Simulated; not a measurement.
# Gd3Pd7P4, PBE: a self-consistent calculation at fixed positions

Program: an electronic-structure code (development build), plane waves with its own PAW datasets. The cell is disordered. It was generated, and needn't be a real material.

## Input

Lengths are in Å, energies in eV and positions fractional. Keys for the starting density, mixing and convergence are left out.

```yaml
crystal:
  lattice:
    - [7.566141, -0.881417, -0.219963]
    - [-0.376739, 6.716661, 0.455708]
    - [1.115496, 1.271914, 5.356077]
  atoms:
    - { symbol: Gd, position: [0.707884, 0.391628, 0.754201] }
    - { symbol: Gd, position: [0.106232, 0.924477, 0.270271] }
    - { symbol: Gd, position: [0.362803, 0.401613, 0.159966] }
    - { symbol: Pd, position: [0.403509, 0.863103, 0.916781] }
    - { symbol: Pd, position: [0.074987, 0.360579, 0.853859] }
    - { symbol: Pd, position: [0.00438, 0.47165, 0.322131] }
    - { symbol: Pd, position: [0.916241, 0.086917, 0.642906] }
    - { symbol: Pd, position: [0.670592, 0.828533, 0.524848] }
    - { symbol: Pd, position: [0.018299, 0.729461, 0.871164] }
    - { symbol: Pd, position: [0.69394, 0.253628, 0.303217] }
    - { symbol: P, position: [0.414399, 0.991023, 0.466206] }
    - { symbol: P, position: [0.343124, 0.658264, 0.464506] }
    - { symbol: P, position: [0.804558, 0.022995, 0.08651] }
    - { symbol: P, position: [0.277435, 0.178172, 0.671599] }
kpoints:
  mp_grid: { grid: [3, 3, 4], shift: [0.5, 0.0, 0.5] }
magnetization:
  spin_polarized: false
scf:
  occupations: { method: fermi_dirac }
  lower_state_search: "off"
hamiltonian:
  pseudopotentials: { kind: paw }
  xc: pbe
basis:
  ecutwfc: 420
```

## Result

- Free energy: -79813.7201 eV per cell, -5700.9800 eV per atom (its zero depends on the PAW datasets)
- Energy extrapolated to zero smearing: -79812.4397 eV per cell
- Valence electrons: 200
- k-points at the start of the run: 18
- Spin: not polarised

Electrons near each atom are the smooth valence density's integral over a sphere (radii in Å: Gd 1.40, Pd 1.40, P 1.39). The spheres may overlap, only waves up to 11 Å⁻¹ are summed, and the values aren't ionic charges.

| Atom | Electrons |
|---|---|
| Gd 1 | 15.91 |
| Gd 2 | 15.98 |
| Gd 3 | 15.98 |
| Pd 4 | 17.25 |
| Pd 5 | 17.38 |
| Pd 6 | 17.36 |
| Pd 7 | 17.46 |
| Pd 8 | 17.40 |
| Pd 9 | 17.23 |
| Pd 10 | 17.48 |
| P 11 | 5.11 |
| P 12 | 4.53 |
| P 13 | 4.63 |
| P 14 | 4.66 |

Long-wave Fourier components of the smooth valence density, as its integral over the cell times exp(-iG·r), in electrons:

| h k l | d, Å | Re | Im |
|---|---|---|---|
| 1 0 0 | 7.350 | 27.8 | 6.69 |
| 0 1 0 | 6.311 | -0.13 | -9.48 |
| 1 -1 0 | 5.426 | -22.6 | 7.92 |
| 0 0 1 | 5.282 | -2.51 | 4.59 |
| 0 1 1 | 4.865 | -23.0 | 10.1 |
| 1 0 1 | 4.772 | -10.5 | -21.7 |
| 1 1 0 | 4.333 | 8.66 | -0.35 |
| 1 1 1 | 4.083 | 20.4 | -3.74 |
| 1 -1 -1 | 4.031 | 1.87 | -12.7 |
| 1 0 -1 | 3.929 | 11.5 | -37.0 |
| 2 0 0 | 3.675 | 14.3 | -9.27 |
| 1 -1 1 | 3.579 | -18.7 | -11.0 |
| 0 1 -1 | 3.543 | -4.41 | -2.13 |
| 2 -1 0 | 3.539 | -3.11 | -10.6 |

This state isn't known to be the ground state.
